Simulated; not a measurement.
# Ag3Cd3, PBE: a self-consistent calculation at fixed positions

Program: an electronic-structure code (development build), plane waves with its own PAW datasets. The cell is a slab in vacuum. It was generated, and needn't be a real material.

## Input

Lengths are in Å, energies in eV and positions fractional. Keys for the starting density, mixing and convergence are left out.

```yaml
crystal:
  lattice:
    - [3.427943, 0.0, 0.0]
    - [-0.008063, -4.754857, 0.0]
    - [0.0, 0.0, 20.245476]
  atoms:
    - { symbol: Ag, position: [0.036505, 0.220867, 0.060087] }
    - { symbol: Ag, position: [0.955434, 0.770602, 0.175724] }
    - { symbol: Ag, position: [0.015602, 0.228712, 0.306004] }
    - { symbol: Cd, position: [0.48152, 0.719263, 0.057605] }
    - { symbol: Cd, position: [0.540314, 0.244194, 0.186811] }
    - { symbol: Cd, position: [0.532243, 0.716986, 0.304109] }
kpoints:
  mp_grid: { grid: [5, 4, 1], shift: [0.0, 0.0, 0.0] }
magnetization:
  spin_polarized: false
scf:
  occupations: { method: fermi_dirac }
  lower_state_search: "off"
hamiltonian:
  pseudopotentials: { kind: paw }
  xc: pbe
basis:
  ecutwfc: 420
```

## Result

- Free energy: -47533.8520 eV per cell, -7922.3087 eV per atom (its zero depends on the PAW datasets)
- Energy extrapolated to zero smearing: -47533.8068 eV per cell
- Valence electrons: 117
- k-points at the start of the run: 11
- Spin: not polarised

Electrons near each atom are the smooth valence density's integral over a sphere (radii in Å: Ag 1.40, Cd 1.40). The spheres may overlap, only waves up to 11 Å⁻¹ are summed, and the values aren't ionic charges.

| Atom | Electrons |
|---|---|
| Ag 1 | 17.96 |
| Ag 2 | 18.03 |
| Ag 3 | 17.96 |
| Cd 4 | 18.68 |
| Cd 5 | 18.73 |
| Cd 6 | 18.66 |

Long-wave Fourier components of the smooth valence density, as its integral over the cell times exp(-iG·r), in electrons:

| h k l | d, Å | Re | Im |
|---|---|---|---|
| 0 0 1 | 20.245 | 39.0 | -85.3 |
| 0 0 2 | 10.123 | -25.5 | -29.7 |
| 0 0 3 | 6.748 | 12.5 | -4.05 |
| 0 0 4 | 5.061 | 4.27 | -33.3 |
| 0 1 0 | 4.755 | 1.03 | 0.38 |
| 0 1 1 | 4.629 | 0.60 | 0.32 |
| 0 1 -1 | 4.629 | 1.93 | 2.46 |
| 0 1 2 | 4.304 | -0.09 | -0.21 |
| 0 1 -2 | 4.304 | -1.64 | 5.11 |
| 0 0 5 | 4.049 | -13.6 | -8.09 |
| 0 1 3 | 3.887 | -0.80 | 1.28 |
| 0 1 -3 | 3.887 | -6.58 | 1.19 |
| 0 1 4 | 3.466 | 1.63 | 1.62 |
| 0 1 -4 | 3.466 | -3.75 | -5.73 |

This state isn't known to be the ground state.
